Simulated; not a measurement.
# CaO, a composed functional: a self-consistent calculation at fixed positions

Program: an electronic-structure code (development build), plane waves with its own PAW datasets. The cell matches entry 9006718 of the Crystallography Open Database, at 1.037 times its volume per atom.

## Input

Lengths are in Å, energies in eV and positions fractional. Keys for the starting density, mixing and convergence are left out.

```yaml
crystal:
  lattice:
    - [0.0, 2.47342662, 2.47342662]
    - [2.47342662, 0.0, 2.47342662]
    - [2.47342662, 2.47342662, 0.0]
  atoms:
    - { symbol: Ca, position: [0.0, 0.0, 0.0] }
    - { symbol: O, position: [0.5, 0.5, 0.5] }
kpoints:
  mp_grid: { grid: [6, 6, 6], shift: [0.0, 0.0, 0.0] }
magnetization:
  spin_polarized: false
scf:
  occupations: { method: fermi_dirac, width: 0.0274 }
  lower_state_search: "off"
hamiltonian:
  pseudopotentials: { kind: paw }
  xc: { exchange: { rpbe: 0.25, pbe: 0.75 }, correlation: lda }
basis:
  ecutwfc: 420
```

## Result

- Free energy: -2418.6314 eV per cell, -1209.3157 eV per atom (its zero depends on the PAW datasets)
- Energy extrapolated to zero smearing: -2418.6314 eV per cell
- Valence electrons: 16
- k-points at the start of the run: 16
- Spin: not polarised

Electrons near each atom are the smooth valence density's integral over a sphere (radii in Å: Ca 1.40, O 0.95). The spheres may overlap, only waves up to 11 Å⁻¹ are summed, and the values aren't ionic charges.

| Atom | Electrons |
|---|---|
| Ca 1 | 8.54 |
| O 2 | 5.67 |

Long-wave Fourier components of the smooth valence density, as its integral over the cell times exp(-iG·r), in electrons:

| h k l | d, Å | Re | Im |
|---|---|---|---|
| 0 0 1 | 2.856 | 0.96 | 0.00 |
| 0 1 0 | 2.856 | 0.96 | 0.00 |
| 1 0 0 | 2.856 | 0.96 | 0.00 |
| 1 1 1 | 2.856 | 0.96 | 0.00 |
| 0 1 1 | 2.473 | 8.72 | 0.00 |
| 1 0 1 | 2.473 | 8.72 | 0.00 |
| 1 1 0 | 2.473 | 8.72 | 0.00 |
| 0 1 -1 | 1.749 | 5.25 | 0.00 |
| 1 0 -1 | 1.749 | 5.25 | 0.00 |
| 1 1 2 | 1.749 | 5.25 | 0.00 |
| 1 2 1 | 1.749 | 5.25 | 0.00 |
| 1 -1 0 | 1.749 | 5.25 | 0.00 |
| 2 1 1 | 1.749 | 5.25 | 0.00 |
| 0 1 2 | 1.492 | 0.26 | 0.00 |

This state isn't known to be the ground state.
